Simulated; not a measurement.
# BaMg2Li2As2, PBE: a self-consistent calculation at fixed positions

Program: an electronic-structure code (development build), plane waves with its own PAW datasets. The cell is a known structure type with other elements put in, then strained and with its atoms displaced. It was generated, and needn't be a real material.

## Input

Lengths are in Å, energies in eV and positions fractional. Keys for the starting density, mixing and convergence are left out.

```yaml
crystal:
  lattice:
    - [4.545866, 0.020215, 0.004911]
    - [-2.255427, 3.985158, -0.005073]
    - [-0.002382, -2.669223, 8.67476]
  atoms:
    - { symbol: Ba, position: [0.921682, 0.83761, 0.006494] }
    - { symbol: Mg, position: [0.847837, 0.739985, 0.596392] }
    - { symbol: Mg, position: [0.075219, 0.167854, 0.403209] }
    - { symbol: Li, position: [0.378148, 0.821504, 0.323693] }
    - { symbol: Li, position: [0.526612, 0.129347, 0.690893] }
    - { symbol: As, position: [0.874989, 0.544262, 0.281866] }
    - { symbol: As, position: [0.217806, 0.518275, 0.702083] }
kpoints:
  mp_grid: { grid: [5, 5, 2], shift: [0.0, 0.5, 0.5] }
magnetization:
  spin_polarized: false
scf:
  occupations: { method: fermi_dirac }
  lower_state_search: "off"
hamiltonian:
  pseudopotentials: { kind: paw }
  xc: pbe
basis:
  ecutwfc: 420
```

## Result

- Free energy: -19921.0049 eV per cell, -2845.8578 eV per atom (its zero depends on the PAW datasets)
- Energy extrapolated to zero smearing: -19920.9329 eV per cell
- Valence electrons: 66
- k-points at the start of the run: 25
- Spin: not polarised

Electrons near each atom are the smooth valence density's integral over a sphere (radii in Å: Ba 1.40, Mg 1.40, Li 1.40, As 1.40). The spheres may overlap, only waves up to 11 Å⁻¹ are summed, and the values aren't ionic charges.

| Atom | Electrons |
|---|---|
| Ba 1 | 7.40 |
| Mg 2 | 8.99 |
| Mg 3 | 9.11 |
| Li 4 | 3.37 |
| Li 5 | 2.84 |
| As 6 | 14.24 |
| As 7 | 14.12 |

Long-wave Fourier components of the smooth valence density, as its integral over the cell times exp(-iG·r), in electrons:

| h k l | d, Å | Re | Im |
|---|---|---|---|
| 0 0 1 | 8.673 | -16.2 | -0.64 |
| 0 0 2 | 4.337 | -13.0 | -2.31 |
| 0 1 -1 | 3.950 | 7.74 | 4.28 |
| 1 0 0 | 3.922 | 23.1 | 0.89 |
| 1 -1 0 | 3.890 | 3.87 | -2.83 |
| 0 1 0 | 3.818 | -14.4 | 10.1 |
| 1 0 -1 | 3.792 | -17.6 | 10.3 |
| 1 -1 1 | 3.770 | -15.9 | -1.23 |
| 0 1 -2 | 3.406 | 10.1 | -5.49 |
| 1 0 1 | 3.388 | 4.75 | -5.66 |
| 1 -1 -1 | 3.364 | 9.84 | -4.37 |
| 0 1 1 | 3.167 | 0.54 | -0.73 |
| 1 0 -2 | 3.153 | -0.78 | 1.15 |
| 1 -1 2 | 3.143 | 16.5 | -1.77 |

This state isn't known to be the ground state.
